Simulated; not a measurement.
# MnPtAsNi2LiSn, a composed functional: a self-consistent calculation at fixed positions

Program: an electronic-structure code (development build), plane waves with its own PAW datasets. The cell is a stack of two films. It was generated, and needn't be a real material.

## Input

Lengths are in Å, energies in eV and positions fractional. Keys for the starting density, mixing and convergence are left out.

```yaml
crystal:
  lattice:
    - [4.225591, -0.000586, 0.012275]
    - [2.113303, -3.633582, 0.015928]
    - [0.021388, -0.019698, 7.336431]
  atoms:
    - { symbol: Mn, position: [0.7176, 0.957676, 0.21673] }
    - { symbol: Pt, position: [0.024788, 0.278784, 0.314706] }
    - { symbol: As, position: [0.324301, 0.677174, 0.13557] }
    - { symbol: Ni, position: [0.678847, 0.530099, 0.568198] }
    - { symbol: Ni, position: [0.401669, 0.132711, 0.801743] }
    - { symbol: Li, position: [0.015833, 0.820998, 0.705072] }
    - { symbol: Sn, position: [0.685186, 0.556373, 0.910641] }
kpoints:
  mp_grid: { grid: [5, 5, 3], shift: [0.5, 0.5, 0.0] }
magnetization:
  spin_polarized: false
scf:
  occupations: { method: gaussian, width: 0.0421 }
  lower_state_search: "off"
hamiltonian:
  pseudopotentials: { kind: paw }
  xc: { exchange: { rpw86: 0.89, rpbe: 0.11 }, correlation: lyp }
basis:
  ecutwfc: 420
```

## Result

- Free energy: -39382.8985 eV per cell, -5626.1284 eV per atom (its zero depends on the PAW datasets)
- Energy extrapolated to zero smearing: -39382.8952 eV per cell
- Valence electrons: 101
- k-points at the start of the run: 38
- Spin: not polarised

Electrons near each atom are the smooth valence density's integral over a sphere (radii in Å: Mn 1.40, Pt 1.40, As 1.40, Ni 1.38, Li 1.40, Sn 1.40). The spheres may overlap, only waves up to 11 Å⁻¹ are summed, and the values aren't ionic charges.

| Atom | Electrons |
|---|---|
| Mn 1 | 14.81 |
| Pt 2 | 17.13 |
| As 3 | 14.73 |
| Ni 4 | 17.62 |
| Ni 5 | 17.74 |
| Li 6 | 3.00 |
| Sn 7 | 12.94 |

Long-wave Fourier components of the smooth valence density, as its integral over the cell times exp(-iG·r), in electrons:

| h k l | d, Å | Re | Im |
|---|---|---|---|
| 0 0 1 | 7.336 | 5.27 | -6.60 |
| 0 0 2 | 3.668 | -20.6 | -1.48 |
| 1 1 0 | 3.653 | -7.37 | -20.5 |
| 1 0 0 | 3.652 | -15.1 | 12.6 |
| 0 1 0 | 3.633 | -8.52 | -2.32 |
| 1 1 1 | 3.280 | 5.17 | 1.88 |
| 1 0 1 | 3.273 | -9.71 | -29.1 |
| 1 0 -1 | 3.267 | -9.87 | 7.69 |
| 0 1 1 | 3.263 | 13.4 | 2.57 |
| 1 1 -1 | 3.260 | -5.39 | 21.9 |
| 0 1 -1 | 3.249 | 3.48 | 12.9 |
| 1 1 2 | 2.599 | 22.2 | -35.7 |
| 1 0 2 | 2.591 | 1.72 | 15.6 |
| 0 1 2 | 2.588 | -3.21 | 18.9 |

This state isn't known to be the ground state.
